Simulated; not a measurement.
# Ga2Ge2Li2, PBE with spin-orbit coupling: a self-consistent calculation at fixed positions

Program: an electronic-structure code (development build), plane waves with its own PAW datasets. The cell is strained, with displaced atoms. It was generated, and needn't be a real material.

## Input

Lengths are in Å, energies in eV and positions fractional. Keys for the starting density, mixing and convergence are left out.

```yaml
crystal:
  lattice:
    - [4.327722, -0.029062, 0.020031]
    - [-2.18903, 3.754537, -0.032739]
    - [0.032544, -0.04263, 6.834467]
  atoms:
    - { symbol: Ga, position: [0.33553, 0.730729, 0.039797] }
    - { symbol: Ga, position: [0.548672, 0.337321, 0.58729] }
    - { symbol: Ge, position: [0.399888, 0.718355, 0.459544] }
    - { symbol: Ge, position: [0.679691, 0.347554, 0.953962] }
    - { symbol: Li, position: [0.011133, 0.935213, 0.277325] }
    - { symbol: Li, position: [0.065222, 0.986629, 0.730442] }
kpoints:
  mp_grid: { grid: [5, 5, 3], shift: [0.0, 0.0, 0.5] }
magnetization:
  noncollinear: true
  spin_orbit: true
scf:
  occupations: { method: fermi_dirac }
hamiltonian:
  pseudopotentials: { kind: paw_fr }
  xc: pbe
basis:
  ecutwfc: 420
```

## Result

- Free energy: -16565.6230 eV per cell, -2760.9372 eV per atom (its zero depends on the PAW datasets)
- Energy extrapolated to zero smearing: -16565.5997 eV per cell
- Valence electrons: 60
- k-points at the start of the run: 38
- Spin: spinor wavefunctions, with every site's spin moment under 0.01 μB

Electrons near each atom are the smooth valence density's integral over a sphere (radii in Å: Ga 1.40, Ge 1.40, Li 1.40). The spheres may overlap, only waves up to 11 Å⁻¹ are summed, and the values aren't ionic charges.

| Atom | Electrons |
|---|---|
| Ga 1 | 12.05 |
| Ga 2 | 12.27 |
| Ge 3 | 13.02 |
| Ge 4 | 13.02 |
| Li 5 | 2.71 |
| Li 6 | 2.92 |

Long-wave Fourier components of the smooth valence density, as the integral over the cell of the density times exp(-iG·r), in electrons:

| h k l | d, Å | Re | Im |
|---|---|---|---|
| 0 0 1 | 6.834 | 0.44 | 3.72 |
| 1 -1 0 | 3.767 | -11.9 | -5.19 |
| 0 1 0 | 3.740 | -11.0 | 4.19 |
| 1 0 0 | 3.724 | -24.2 | -3.21 |
| 0 0 2 | 3.417 | 26.9 | -2.38 |
| 1 -1 1 | 3.319 | 0.72 | -0.96 |
| 0 1 -1 | 3.297 | -13.3 | 1.58 |
| 1 -1 -1 | 3.280 | -21.6 | -6.38 |
| 1 0 1 | 3.273 | -0.76 | 1.54 |
| 1 0 -1 | 3.267 | 13.2 | 7.22 |
| 0 1 1 | 3.264 | 10.9 | -5.00 |
| 1 -1 2 | 2.549 | -18.7 | 0.23 |
| 0 1 -2 | 2.538 | -8.70 | 3.87 |
| 1 0 2 | 2.520 | -22.6 | 1.52 |

This state isn't known to be the ground state.
